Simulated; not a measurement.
# Tm4InGe4Ni2Li4Au2Tl2, PBE: a self-consistent calculation at fixed positions

Program: an electronic-structure code (development build), plane waves with its own PAW datasets. The cell is a stack of two films. It was generated, and needn't be a real material.

## Input

Lengths are in Å, energies in eV and positions fractional. Keys for the starting density, mixing and convergence are left out.

```yaml
crystal:
  lattice:
    - [4.315366, 0.020893, 0.016588]
    - [-0.989322, 7.261123, 0.017553]
    - [0.044772, 0.036023, 11.580927]
  atoms:
    - { symbol: Tm, position: [0.225888, 0.29119, 0.063966] }
    - { symbol: Tm, position: [0.3995, 0.731578, 0.160976] }
    - { symbol: Tm, position: [0.218829, 0.322313, 0.366215] }
    - { symbol: Tm, position: [0.573665, 0.999129, 0.447852] }
    - { symbol: In, position: [0.922702, 0.679045, 0.402064] }
    - { symbol: Ge, position: [0.114485, 0.008137, 0.232972] }
    - { symbol: Ge, position: [0.742034, 0.358611, 0.548927] }
    - { symbol: Ge, position: [0.878802, 0.594784, 0.028412] }
    - { symbol: Ge, position: [0.75175, 0.407757, 0.236516] }
    - { symbol: Ni, position: [0.989302, 0.963131, 0.048086] }
    - { symbol: Ni, position: [0.638357, 0.131619, 0.205336] }
    - { symbol: Li, position: [0.740494, 0.001275, 0.679317] }
    - { symbol: Li, position: [0.264907, 0.488535, 0.87812] }
    - { symbol: Au, position: [0.781172, 0.519794, 0.699833] }
    - { symbol: Au, position: [0.257582, 0.023537, 0.850249] }
    - { symbol: Li, position: [0.242568, 0.242961, 0.701932] }
    - { symbol: Li, position: [0.726084, 0.710469, 0.898485] }
    - { symbol: Tl, position: [0.235753, 0.751347, 0.694323] }
    - { symbol: Tl, position: [0.698801, 0.233157, 0.892634] }
kpoints:
  mp_grid: { grid: [4, 3, 2], shift: [0.5, 0.0, 0.5] }
magnetization:
  spin_polarized: false
scf:
  occupations: { method: fermi_dirac }
  lower_state_search: "off"
hamiltonian:
  pseudopotentials: { kind: paw }
  xc: pbe
basis:
  ecutwfc: 420
```

## Result

- Free energy: -136107.9650 eV per cell, -7163.5771 eV per atom (its zero depends on the PAW datasets)
- Energy extrapolated to zero smearing: -136107.1976 eV per cell
- Valence electrons: 273
- k-points at the start of the run: 12
- Spin: not polarised

Electrons near each atom are the smooth valence density's integral over a sphere (radii in Å: Tm 1.40, In 1.40, Ge 1.40, Ni 1.38, Li 1.40, Au 1.40, Tl 1.40). The spheres may overlap, only waves up to 11 Å⁻¹ are summed, and the values aren't ionic charges.

| Atom | Electrons |
|---|---|
| Tm 1 | 21.14 |
| Tm 2 | 20.98 |
| Tm 3 | 21.08 |
| Tm 4 | 20.92 |
| In 5 | 11.49 |
| Ge 6 | 13.42 |
| Ge 7 | 13.46 |
| Ge 8 | 13.16 |
| Ge 9 | 13.48 |
| Ni 10 | 17.76 |
| Ni 11 | 18.11 |
| Li 12 | 2.73 |
| Li 13 | 2.94 |
| Au 14 | 18.28 |
| Au 15 | 18.13 |
| Li 16 | 2.90 |
| Li 17 | 3.43 |
| Tl 18 | 11.54 |
| Tl 19 | 11.66 |

Long-wave Fourier components of the smooth valence density, as its integral over the cell times exp(-iG·r), in electrons:

| h k l | d, Å | Re | Im |
|---|---|---|---|
| 0 0 1 | 11.581 | 23.8 | -45.4 |
| 0 1 0 | 7.266 | 11.0 | -27.7 |
| 0 1 1 | 6.171 | -1.59 | -11.9 |
| 0 1 -1 | 6.138 | 28.0 | 13.4 |
| 0 0 2 | 5.790 | -7.32 | -13.5 |
| 0 1 2 | 4.542 | 24.1 | 11.3 |
| 0 1 -2 | 4.515 | -14.6 | -21.7 |
| 1 0 0 | 4.279 | 4.80 | 0.52 |
| 1 0 1 | 4.024 | 8.84 | -18.8 |
| 1 0 -1 | 4.002 | 27.4 | -28.2 |
| 1 -1 0 | 3.917 | -14.3 | -30.4 |
| 0 0 3 | 3.860 | -6.11 | -28.7 |
| 1 -1 1 | 3.715 | 58.5 | -13.0 |
| 1 -1 -1 | 3.705 | 1.69 | 4.07 |

This state isn't known to be the ground state.
